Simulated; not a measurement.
# GdSe, r2SCAN: a self-consistent calculation at fixed positions

Program: an electronic-structure code (development build), plane waves with its own PAW datasets. The system is an isolated atom, molecule or cluster in a periodic box.

## Input

Lengths are in Å, energies in eV and positions fractional. Keys for the starting density, mixing and convergence are left out.

```yaml
crystal:
  lattice:
    - [13.117203, 0.0, 0.0]
    - [0.0, 11.661055, 0.0]
    - [0.0, 0.0, 15.090305]
  atoms:
    - { symbol: Gd, position: [0.730269, 0.14733, 0.966599] }
    - { symbol: Se, position: [0.857639, 0.172884, 0.742373] }
kpoints:
  mp_grid: { grid: [1, 1, 1], shift: [0.0, 0.0, 0.0] }
magnetization:
  spin_polarized: false
scf:
  occupations: { method: fermi_dirac }
  lower_state_search: standard
hamiltonian:
  pseudopotentials: { kind: paw }
  xc: r2scan
basis:
  ecutwfc: 500
```

## Result

- Free energy: -14812.6209 eV per cell, -7406.3104 eV per atom (its zero depends on the PAW datasets)
- Energy extrapolated to zero smearing: -14812.4660 eV per cell
- Valence electrons: 34
- k-points at the start of the run: 1
- Spin: not polarised

Electrons near each atom are the smooth valence density's integral over a sphere (radii in Å: Gd 1.40, Se 1.40). The spheres may overlap, only waves up to 11 Å⁻¹ are summed, and the values aren't ionic charges.

| Atom | Electrons |
|---|---|
| Gd 1 | 15.71 |
| Se 2 | 14.65 |

Long-wave Fourier components of the smooth valence density, as its integral over the cell times exp(-iG·r), in electrons:

| h k l | d, Å | Re | Im |
|---|---|---|---|
| 0 0 1 | 15.090 | 15.8 | 19.8 |
| 1 0 0 | 13.117 | 8.00 | 29.3 |
| 0 1 0 | 11.661 | 17.5 | -27.5 |
| 1 0 1 | 9.900 | -18.1 | 24.8 |
| 1 0 -1 | 9.900 | 13.3 | 5.85 |
| 0 1 1 | 9.227 | 25.8 | -2.75 |
| 0 1 -1 | 9.227 | -7.34 | -21.4 |
| 1 1 0 | 8.715 | 26.9 | 8.28 |
| 1 -1 0 | 8.715 | -20.2 | 22.3 |
| 1 1 1 | 7.547 | 11.0 | 28.2 |
| 1 1 -1 | 7.547 | 9.77 | -6.52 |
| 1 -1 1 | 7.547 | -28.7 | -1.88 |
| 1 -1 -1 | 7.547 | 2.54 | 16.0 |
| 0 0 2 | 7.545 | -0.91 | 5.03 |

This state isn't known to be the ground state.
